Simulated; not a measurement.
# Ag2, PBE: a self-consistent calculation at fixed positions

Program: an electronic-structure code (development build), plane waves with its own PAW datasets. The cell is a known structure type with other elements put in, at an estimated volume. It was generated, and needn't be a real material.

## Input

Lengths are in Å, energies in eV and positions fractional. Keys for the starting density, mixing and convergence are left out.

```yaml
crystal:
  lattice:
    - [1.51831, 2.629787, 0.0]
    - [-1.51831, 2.629787, 0.0]
    - [0.0, 0.0, 4.75293]
  atoms:
    - { symbol: Ag, position: [0.33333, 0.33334, 0.25] }
    - { symbol: Ag, position: [0.66666, 0.66667, 0.75] }
kpoints:
  mp_grid: { grid: [7, 7, 4], shift: [0.0, 0.0, 0.0] }
magnetization:
  spin_polarized: false
scf:
  occupations: { method: cold, width: 0.0299 }
  lower_state_search: "off"
hamiltonian:
  pseudopotentials: { kind: paw }
  xc: pbe
basis:
  ecutwfc: 420
```

## Result

- Free energy: -15181.0694 eV per cell, -7590.5347 eV per atom (its zero depends on the PAW datasets)
- Energy extrapolated to zero smearing: -15181.0693 eV per cell
- Valence electrons: 38
- k-points at the start of the run: 24
- Spin: not polarised

Electrons near each atom are the smooth valence density's integral over a sphere (radii in Å: Ag 1.40). The spheres may overlap, only waves up to 11 Å⁻¹ are summed, and the values aren't ionic charges.

| Atom | Electrons |
|---|---|
| Ag 1 | 17.99 |
| Ag 2 | 17.99 |

Long-wave Fourier components of the smooth valence density, as its integral over the cell times exp(-iG·r), in electrons:

| h k l | d, Å | Re | Im |
|---|---|---|---|
| 0 1 0 | 2.630 | -11.3 | 0.00 |
| 1 0 0 | 2.630 | -11.3 | 0.00 |
| 1 1 0 | 2.630 | -11.3 | 0.00 |
| 0 0 2 | 2.377 | -20.6 | 0.00 |
| 0 1 1 | 2.301 | -17.2 | 0.00 |
| 0 1 -1 | 2.301 | 17.2 | 0.00 |
| 1 0 1 | 2.301 | -17.2 | 0.00 |
| 1 0 -1 | 2.301 | 17.2 | 0.00 |
| 1 1 1 | 2.301 | 17.2 | 0.00 |
| 1 1 -1 | 2.301 | -17.2 | 0.00 |
| 0 1 2 | 1.763 | 6.93 | 0.00 |
| 0 1 -2 | 1.763 | 6.93 | 0.00 |
| 1 0 2 | 1.763 | 6.93 | 0.00 |
| 1 0 -2 | 1.763 | 6.93 | 0.00 |

This state isn't known to be the ground state.
